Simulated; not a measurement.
# Te4S2Be2, a composed functional: a self-consistent calculation at fixed positions

Program: an electronic-structure code (development build), plane waves with its own PAW datasets. The cell is a known structure type with other elements put in, then strained and with its atoms displaced. It was generated, and needn't be a real material.

## Input

Lengths are in Å, energies in eV and positions fractional. Keys for the starting density, mixing and convergence are left out.

```yaml
crystal:
  lattice:
    - [4.003102, 0.112138, -0.081854]
    - [1.669992, -11.671051, -0.119532]
    - [0.082081, -0.026659, -4.061792]
  atoms:
    - { symbol: Te, position: [0.961807, 0.145563, 0.777469] }
    - { symbol: Te, position: [0.090804, 0.829756, 0.254881] }
    - { symbol: Te, position: [0.588968, 0.856704, 0.815279] }
    - { symbol: Te, position: [0.405592, 0.142327, 0.233188] }
    - { symbol: S, position: [0.27777, 0.414073, 0.760499] }
    - { symbol: S, position: [0.694364, 0.605977, 0.22514] }
    - { symbol: Be, position: [0.232766, 0.627314, 0.733648] }
    - { symbol: Be, position: [0.804351, 0.346594, 0.176675] }
kpoints:
  mp_grid: { grid: [5, 2, 5], shift: [0.0, 0.0, 0.0] }
magnetization:
  spin_polarized: false
scf:
  occupations: { method: fermi_dirac }
  lower_state_search: "off"
hamiltonian:
  pseudopotentials: { kind: paw }
  xc: { exchange: slater, correlation: pbe }
basis:
  ecutwfc: 420
```

## Result

- Free energy: -28943.1636 eV per cell, -3617.8954 eV per atom (its zero depends on the PAW datasets)
- Energy extrapolated to zero smearing: -28943.0751 eV per cell
- Valence electrons: 80
- k-points at the start of the run: 26
- Spin: not polarised

Electrons near each atom are the smooth valence density's integral over a sphere (radii in Å: Te 1.40, S 1.32, Be 1.31). The spheres may overlap, only waves up to 11 Å⁻¹ are summed, and the values aren't ionic charges.

| Atom | Electrons |
|---|---|
| Te 1 | 14.16 |
| Te 2 | 14.11 |
| Te 3 | 14.13 |
| Te 4 | 14.16 |
| S 5 | 4.95 |
| S 6 | 4.94 |
| Be 7 | 1.07 |
| Be 8 | 1.00 |

Long-wave Fourier components of the smooth valence density, as its integral over the cell times exp(-iG·r), in electrons:

| h k l | d, Å | Re | Im |
|---|---|---|---|
| 0 1 0 | 11.712 | 24.1 | 1.75 |
| 0 2 0 | 5.856 | -13.7 | -2.21 |
| 0 0 1 | 4.059 | 8.58 | -0.89 |
| 1 0 0 | 3.976 | -0.12 | -4.00 |
| 0 3 0 | 3.904 | -39.0 | -5.29 |
| 1 1 0 | 3.902 | -4.29 | -2.14 |
| 0 1 1 | 3.853 | 8.61 | 0.97 |
| 0 1 -1 | 3.817 | -1.18 | 0.29 |
| 1 -1 0 | 3.642 | 5.56 | 0.15 |
| 1 2 0 | 3.478 | -3.22 | -0.43 |
| 0 2 1 | 3.360 | -6.81 | 4.81 |
| 0 2 -1 | 3.313 | 4.10 | -2.87 |
| 1 -2 0 | 3.129 | -4.18 | 3.17 |
| 1 3 0 | 2.959 | -10.5 | -0.25 |

This state isn't known to be the ground state.
